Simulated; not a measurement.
# IrP6K, r2SCAN: a self-consistent calculation at fixed positions

Program: an electronic-structure code (development build), plane waves with its own PAW datasets. The cell is a known structure type with other elements put in, at an estimated volume. It was generated, and needn't be a real material.

## Input

Lengths are in Å, energies in eV and positions fractional. Keys for the starting density, mixing and convergence are left out.

```yaml
crystal:
  lattice:
    - [5.492629, 0.0, 0.0]
    - [-0.686507, 5.449555, 0.0]
    - [-0.686507, -0.77841, 5.393682]
  atoms:
    - { symbol: Ir, position: [0.0, 0.0, 0.0] }
    - { symbol: P, position: [0.717, 0.789, 0.103] }
    - { symbol: P, position: [0.103, 0.717, 0.789] }
    - { symbol: P, position: [0.789, 0.103, 0.717] }
    - { symbol: P, position: [0.283, 0.211, 0.897] }
    - { symbol: P, position: [0.897, 0.283, 0.211] }
    - { symbol: P, position: [0.211, 0.897, 0.283] }
    - { symbol: K, position: [0.5, 0.5, 0.5] }
kpoints:
  mp_grid: { grid: [4, 4, 4], shift: [0.0, 0.0, 0.0] }
magnetization:
  spin_polarized: false
scf:
  occupations: { method: fermi_dirac }
  lower_state_search: "off"
hamiltonian:
  pseudopotentials: { kind: paw }
  xc: r2scan
basis:
  ecutwfc: 500
```

## Result

- Free energy: -18032.6278 eV per cell, -2254.0785 eV per atom (its zero depends on the PAW datasets)
- Energy extrapolated to zero smearing: -18032.5432 eV per cell
- Valence electrons: 56
- k-points at the start of the run: 14
- Spin: not polarised

Electrons near each atom are the smooth valence density's integral over a sphere (radii in Å: Ir 1.40, P 1.39, K 1.40). The spheres may overlap, only waves up to 11 Å⁻¹ are summed, and the values aren't ionic charges.

| Atom | Electrons |
|---|---|
| Ir 1 | 18.53 |
| P 2 | 4.96 |
| P 3 | 4.96 |
| P 4 | 4.96 |
| P 5 | 4.96 |
| P 6 | 4.96 |
| P 7 | 4.96 |
| K 8 | 7.90 |

Long-wave Fourier components of the smooth valence density, as its integral over the cell times exp(-iG·r), in electrons:

| h k l | d, Å | Re | Im |
|---|---|---|---|
| 0 0 1 | 5.394 | 12.9 | 0.00 |
| 0 1 0 | 5.394 | 12.9 | 0.00 |
| 1 0 0 | 5.394 | 12.9 | 0.00 |
| 0 1 -1 | 4.119 | 17.4 | 0.00 |
| 1 0 -1 | 4.119 | 17.4 | 0.00 |
| 1 -1 0 | 4.119 | 17.4 | 0.00 |
| 0 1 1 | 3.568 | 18.3 | 0.00 |
| 1 0 1 | 3.568 | 18.3 | 0.00 |
| 1 1 0 | 3.568 | 18.3 | 0.00 |
| 1 1 -1 | 3.274 | 7.94 | 0.00 |
| 1 -1 1 | 3.274 | 7.94 | 0.00 |
| 1 -1 -1 | 3.274 | 7.94 | 0.00 |
| 1 1 1 | 2.746 | -1.87 | 0.00 |
| 0 0 2 | 2.697 | 9.47 | 0.00 |

This state isn't known to be the ground state.
